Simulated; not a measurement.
# GdBi2Si2, PBE: a self-consistent calculation at fixed positions

Program: an electronic-structure code (development build), plane waves with its own PAW datasets. The cell is a known structure type with other elements put in, then strained and with its atoms displaced. It was generated, and needn't be a real material.

## Input

Lengths are in Å, energies in eV and positions fractional. Keys for the starting density, mixing and convergence are left out.

```yaml
crystal:
  lattice:
    - [2.39026, 4.108545, -0.03268]
    - [-2.324172, 4.07039, -0.008844]
    - [-0.0378, -0.038019, 7.461431]
  atoms:
    - { symbol: Gd, position: [0.019254, 0.009913, 0.016412] }
    - { symbol: Bi, position: [0.332666, 0.281969, 0.661274] }
    - { symbol: Bi, position: [0.687237, 0.669931, 0.360316] }
    - { symbol: Si, position: [0.363837, 0.315956, 0.258267] }
    - { symbol: Si, position: [0.779077, 0.558899, 0.755837] }
kpoints:
  mp_grid: { grid: [5, 5, 3], shift: [0.0, 0.5, 0.5] }
magnetization:
  spin_polarized: true
scf:
  occupations: { method: methfessel_paxton, width: 0.0342 }
hamiltonian:
  pseudopotentials: { kind: paw }
  xc: pbe
basis:
  ecutwfc: 420
```

## Result

- Free energy: -35395.5550 eV per cell, -7079.1110 eV per atom (its zero depends on the PAW datasets)
- Energy extrapolated to zero smearing: -35395.5550 eV per cell
- Valence electrons: 56
- k-points at the start of the run: 38
- Spin: collinear
- Total spin moment of the cell: about 7.2 μB

Electrons near each atom are the smooth valence density's integral over a sphere (radii in Å: Gd 1.40, Bi 1.40, Si 1.40). The spheres may overlap, only waves up to 11 Å⁻¹ are summed, and the values aren't ionic charges. The spin moments are the program's own, from other spheres that don't overlap.

| Atom | Electrons | Spin moment, μB |
|---|---|---|
| Gd 1 | 15.61 | 6.91 |
| Bi 2 | 12.95 | 0.00 |
| Bi 3 | 12.85 | 0.00 |
| Si 4 | 3.14 | 0.02 |
| Si 5 | 3.29 | 0.01 |

Long-wave Fourier components of the smooth valence density, as its integral over the cell times exp(-iG·r), in electrons:

| h k l | d, Å | Re | Im |
|---|---|---|---|
| 0 0 1 | 7.461 | 0.44 | -0.58 |
| 1 0 0 | 4.113 | 2.78 | -0.49 |
| 1 1 0 | 4.089 | -3.48 | -3.51 |
| 0 1 0 | 4.056 | 3.09 | -3.04 |
| 0 0 2 | 3.730 | 2.39 | -1.38 |
| 1 0 -1 | 3.623 | 6.09 | -1.56 |
| 1 1 -1 | 3.601 | 27.3 | 1.95 |
| 1 0 1 | 3.581 | 27.0 | -3.49 |
| 1 1 1 | 3.571 | 10.8 | -3.76 |
| 0 1 1 | 3.569 | 27.4 | -1.28 |
| 0 1 -1 | 3.558 | 3.59 | -0.83 |
| 1 0 -2 | 2.782 | 24.4 | 1.72 |
| 1 1 -2 | 2.770 | 3.79 | -1.25 |
| 0 1 2 | 2.751 | -0.85 | -2.39 |

This state isn't known to be the ground state.
